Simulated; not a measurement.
# In2Li2O4, PBE: a self-consistent calculation at fixed positions

Program: an electronic-structure code (development build), plane waves with its own PAW datasets. The cell is strained, with displaced atoms. It was generated, and needn't be a real material.

## Input

Lengths are in Å, energies in eV and positions fractional. Keys for the starting density, mixing and convergence are left out.

```yaml
crystal:
  lattice:
    - [-0.000462, 4.408117, 0.004064]
    - [4.399074, -0.000462, 0.000252]
    - [2.199036, 2.199489, -4.667661]
  atoms:
    - { symbol: In, position: [0.028942, 0.013815, 0.968665] }
    - { symbol: In, position: [0.736942, 0.264243, 0.491753] }
    - { symbol: Li, position: [0.500848, 0.504699, 0.976958] }
    - { symbol: Li, position: [0.300064, 0.683658, 0.48728] }
    - { symbol: O, position: [0.273387, 0.305449, 0.481384] }
    - { symbol: O, position: [0.978483, 0.466707, 0.008964] }
    - { symbol: O, position: [0.503745, 0.977393, 0.989904] }
    - { symbol: O, position: [0.779794, 0.743767, 0.440323] }
kpoints:
  mp_grid: { grid: [5, 5, 4], shift: [0.5, 0.0, 0.5] }
magnetization:
  spin_polarized: false
scf:
  occupations: { method: fermi_dirac }
  lower_state_search: "off"
hamiltonian:
  pseudopotentials: { kind: paw }
  xc: pbe
basis:
  ecutwfc: 420
```

## Result

- Free energy: -13877.4138 eV per cell, -1734.6767 eV per atom (its zero depends on the PAW datasets)
- Energy extrapolated to zero smearing: -13877.4138 eV per cell
- Valence electrons: 56
- k-points at the start of the run: 50
- Spin: not polarised

Electrons near each atom are the smooth valence density's integral over a sphere (radii in Å: In 1.40, Li 1.40, O 0.95). The spheres may overlap, only waves up to 11 Å⁻¹ are summed, and the values aren't ionic charges.

| Atom | Electrons |
|---|---|
| In 1 | 11.60 |
| In 2 | 11.67 |
| Li 3 | 2.94 |
| Li 4 | 3.90 |
| O 5 | 5.70 |
| O 6 | 5.66 |
| O 7 | 5.63 |
| O 8 | 5.69 |

Long-wave Fourier components of the smooth valence density, as the integral over the cell of the density times exp(-iG·r), in electrons:

| h k l | d, Å | Re | Im |
|---|---|---|---|
| 0 0 1 | 4.670 | 0.19 | -1.04 |
| 1 0 0 | 3.989 | 5.57 | 6.19 |
| 1 0 1 | 3.984 | 9.84 | -6.80 |
| 0 1 0 | 3.980 | 3.31 | -7.89 |
| 0 1 1 | 3.979 | 11.6 | 8.56 |
| 1 -1 0 | 3.114 | 0.45 | 0.28 |
| 1 1 1 | 3.114 | -0.16 | -3.92 |
| 1 -1 -1 | 2.592 | 0.34 | 0.35 |
| 1 1 0 | 2.592 | 0.92 | -0.98 |
| 1 -1 1 | 2.589 | 0.10 | 0.40 |
| 1 1 2 | 2.589 | 1.33 | -0.81 |
| 1 0 -1 | 2.545 | 4.04 | -5.42 |
| 0 1 -1 | 2.541 | 6.55 | 2.28 |
| 0 1 2 | 2.541 | 0.13 | -3.93 |

This state isn't known to be the ground state.
